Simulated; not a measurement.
# O3PbPt2, PBE: a self-consistent calculation at fixed positions

Program: an electronic-structure code (development build), plane waves with its own PAW datasets. The system is an isolated atom, molecule or cluster in a periodic box.

## Input

Lengths are in Å, energies in eV and positions fractional. Keys for the starting density, mixing and convergence are left out.

```yaml
crystal:
  lattice:
    - [12.793216, 0.0, 0.0]
    - [0.0, 12.793216, 0.0]
    - [0.0, 0.0, 12.793216]
  atoms:
    - { symbol: O, position: [0.385286938, 0.377865931, 0.38899763] }
    - { symbol: Pb, position: [0.312704699, 0.50890058, 0.487624736] }
    - { symbol: Pt, position: [0.523281743, 0.363378437, 0.433998591] }
    - { symbol: Pt, position: [0.579192295, 0.528542289, 0.621502594] }
    - { symbol: O, position: [0.5, 0.5, 0.5] }
    - { symbol: O, position: [0.584290236, 0.673849681, 0.565251393] }
kpoints:
  mp_grid: { grid: [1, 1, 1], shift: [0.0, 0.0, 0.0] }
magnetization:
  spin_polarized: false
scf:
  occupations: { method: fermi_dirac, width: 0.0247 }
  lower_state_search: "off"
hamiltonian:
  pseudopotentials: { kind: paw }
  xc: pbe
basis:
  ecutwfc: 420
```

## Result

- Free energy: -38641.5767 eV per cell, -6440.2628 eV per atom (its zero depends on the PAW datasets)
- Energy extrapolated to zero smearing: -38641.5669 eV per cell
- Valence electrons: 68
- k-points at the start of the run: 1
- Spin: not polarised

Electrons near each atom are the smooth valence density's integral over a sphere (radii in Å: O 0.95, Pb 1.40, Pt 1.40). The spheres may overlap, only waves up to 11 Å⁻¹ are summed, and the values aren't ionic charges.

| Atom | Electrons |
|---|---|
| O 1 | 5.56 |
| Pb 2 | 11.81 |
| Pt 3 | 17.06 |
| Pt 4 | 16.93 |
| O 5 | 5.64 |
| O 6 | 5.36 |

Long-wave Fourier components of the smooth valence density, as its integral over the cell times exp(-iG·r), in electrons:

| h k l | d, Å | Re | Im |
|---|---|---|---|
| 0 0 1 | 12.793 | -57.7 | 2.54 |
| 0 1 0 | 12.793 | -54.6 | -8.01 |
| 1 0 0 | 12.793 | -53.4 | -2.09 |
| 0 1 1 | 9.046 | 34.2 | 2.67 |
| 0 1 -1 | 9.046 | 58.2 | 11.3 |
| 1 0 1 | 9.046 | 35.6 | 1.31 |
| 1 0 -1 | 9.046 | 54.0 | 5.99 |
| 1 1 0 | 9.046 | 37.2 | 11.6 |
| 1 -1 0 | 9.046 | 46.3 | -4.71 |
| 1 1 1 | 7.386 | -13.2 | -9.16 |
| 1 1 -1 | 7.386 | -49.7 | -15.1 |
| 1 -1 1 | 7.386 | -40.8 | 7.26 |
| 1 -1 -1 | 7.386 | -35.5 | -2.65 |
| 0 0 2 | 6.397 | 33.5 | -1.00 |

This state isn't known to be the ground state.
